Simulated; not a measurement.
# Pb2Ti2O6, r2SCAN: a self-consistent calculation at fixed positions

Program: an electronic-structure code (development build), plane waves with its own PAW datasets. The cell matches entry 2107534 of the Crystallography Open Database, at 1.004 times its volume per atom.

## Input

Lengths are in Å, energies in eV and positions fractional. Keys for the starting density, mixing and convergence are left out.

```yaml
crystal:
  lattice:
    - [3.97825637, 0.0, 0.0]
    - [0.0, 3.97825637, 0.0]
    - [0.0, 0.0, 7.95651273]
  atoms:
    - { symbol: Pb, position: [0.0, 0.0, 0.0] }
    - { symbol: Pb, position: [0.0, 0.0, 0.5] }
    - { symbol: Ti, position: [0.5, 0.5, 0.25] }
    - { symbol: Ti, position: [0.5, 0.5, 0.75] }
    - { symbol: O, position: [0.0, 0.5, 0.25] }
    - { symbol: O, position: [0.0, 0.5, 0.75] }
    - { symbol: O, position: [0.5, 0.0, 0.25] }
    - { symbol: O, position: [0.5, 0.0, 0.75] }
    - { symbol: O, position: [0.5, 0.5, 0.0] }
    - { symbol: O, position: [0.5, 0.5, 0.5] }
kpoints:
  mp_grid: { grid: [5, 5, 3], shift: [0.0, 0.0, 0.5] }
magnetization:
  spin_polarized: true
scf:
  occupations: { method: fermi_dirac, width: 0.0679 }
hamiltonian:
  pseudopotentials: { kind: paw }
  xc: r2scan
basis:
  ecutwfc: 500
```

## Result

- Free energy: -32271.4458 eV per cell, -3227.1446 eV per atom (its zero depends on the PAW datasets)
- Energy extrapolated to zero smearing: -32271.4458 eV per cell
- Valence electrons: 88
- k-points at the start of the run: 12
- Spin: collinear, with every site's spin moment under 0.01 μB

Electrons near each atom are the smooth valence density's integral over a sphere (radii in Å: Pb 1.40, Ti 1.40, O 0.95). The spheres may overlap, only waves up to 11 Å⁻¹ are summed, and the values aren't ionic charges.

| Atom | Electrons |
|---|---|
| Pb 1 | 11.75 |
| Pb 2 | 11.75 |
| Ti 3 | 11.68 |
| Ti 4 | 11.68 |
| O 5 | 5.71 |
| O 6 | 5.71 |
| O 7 | 5.71 |
| O 8 | 5.71 |
| O 9 | 5.71 |
| O 10 | 5.71 |

Long-wave Fourier components of the smooth valence density, as its integral over the cell times exp(-iG·r), in electrons:

| h k l | d, Å | Re | Im |
|---|---|---|---|
| 0 1 0 | 3.978 | -8.70 | 0.00 |
| 1 0 0 | 3.978 | -8.70 | 0.00 |
| 0 0 2 | 3.978 | -8.70 | 0.00 |
| 1 1 0 | 2.813 | 18.7 | 0.00 |
| 1 -1 0 | 2.813 | 18.7 | 0.00 |
| 0 1 2 | 2.813 | 18.7 | 0.00 |
| 0 1 -2 | 2.813 | 18.7 | 0.00 |
| 1 0 2 | 2.813 | 18.7 | 0.00 |
| 1 0 -2 | 2.813 | 18.7 | 0.00 |
| 1 1 2 | 2.297 | 21.3 | 0.00 |
| 1 1 -2 | 2.297 | 21.3 | 0.00 |
| 1 -1 2 | 2.297 | 21.3 | 0.00 |
| 1 -1 -2 | 2.297 | 21.3 | 0.00 |
| 0 2 0 | 1.989 | 36.1 | 0.00 |

This state isn't known to be the ground state.
